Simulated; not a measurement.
# Cl2C4Si4, a composed functional: a self-consistent calculation at fixed positions

Program: an electronic-structure code (development build), plane waves with its own PAW datasets. The cell is a known structure type with other elements put in, at an estimated volume. It was generated, and needn't be a real material.

## Input

Lengths are in Å, energies in eV and positions fractional. Keys for the starting density, mixing and convergence are left out.

```yaml
crystal:
  lattice:
    - [5.859138, 0.0, 0.0]
    - [0.0, 5.859138, 0.0]
    - [0.0, 0.0, 4.174302]
  atoms:
    - { symbol: Cl, position: [0.0, 0.0, 0.0] }
    - { symbol: Cl, position: [0.5, 0.5, 0.0] }
    - { symbol: C, position: [0.16, 0.66, 0.5] }
    - { symbol: C, position: [0.34, 0.16, 0.5] }
    - { symbol: C, position: [0.84, 0.34, 0.5] }
    - { symbol: C, position: [0.66, 0.84, 0.5] }
    - { symbol: Si, position: [0.361, 0.861, 0.5] }
    - { symbol: Si, position: [0.139, 0.361, 0.5] }
    - { symbol: Si, position: [0.639, 0.139, 0.5] }
    - { symbol: Si, position: [0.861, 0.639, 0.5] }
kpoints:
  mp_grid: { grid: [2, 2, 3], shift: [0, 0, 0] }
magnetization:
  spin_polarized: false
scf:
  occupations: { method: gaussian, width: 0.2808 }
hamiltonian:
  pseudopotentials: { kind: paw }
  xc: { exchange: pbesol, correlation: pbesol, exx: { coeff: 0.21 } }
basis:
  ecutwfc: 420
```

## Result

The hybrid ran on the mesh above. Its free energy and density were then corrected to a 3×3×4 mesh, by adding the change that a PBEsol run showed between the two meshes.

- Free energy: -5618.5781 eV per cell, -561.8578 eV per atom (its zero depends on the PAW datasets)
- Valence electrons: 46
- k-points at the start of the run: 6
- Spin: not polarised

Electrons near each atom are the smooth valence density's integral over a sphere (radii in Å: Cl 1.28, C 1.06, Si 1.40). The spheres may overlap, only waves up to 11 Å⁻¹ are summed, and the values aren't ionic charges.

| Atom | Electrons |
|---|---|
| Cl 1 | 6.16 |
| Cl 2 | 6.16 |
| C 3 | 4.33 |
| C 4 | 4.33 |
| C 5 | 4.33 |
| C 6 | 4.33 |
| Si 7 | 4.91 |
| Si 8 | 4.91 |
| Si 9 | 4.91 |
| Si 10 | 4.91 |

Long-wave Fourier components of the smooth valence density, as its integral over the cell times exp(-iG·r), in electrons:

| h k l | d, Å | Re | Im |
|---|---|---|---|
| 0 0 1 | 4.174 | -10.6 | 0.00 |
| 1 1 0 | 4.143 | 3.08 | 0.00 |
| 1 -1 0 | 4.143 | 3.08 | 0.00 |
| 1 1 1 | 2.941 | 11.4 | 0.00 |
| 1 1 -1 | 2.941 | 11.4 | 0.00 |
| 1 -1 1 | 2.941 | 11.4 | 0.00 |
| 1 -1 -1 | 2.941 | 11.4 | 0.00 |
| 0 2 0 | 2.930 | 2.22 | 0.00 |
| 2 0 0 | 2.930 | 2.22 | 0.00 |
| 1 2 0 | 2.620 | -4.98 | 0.00 |
| 1 -2 0 | 2.620 | 4.98 | 0.00 |
| 2 1 0 | 2.620 | 4.98 | 0.00 |
| 2 -1 0 | 2.620 | -4.98 | 0.00 |
| 0 2 1 | 2.398 | 7.99 | 0.00 |

This state isn't known to be the ground state.
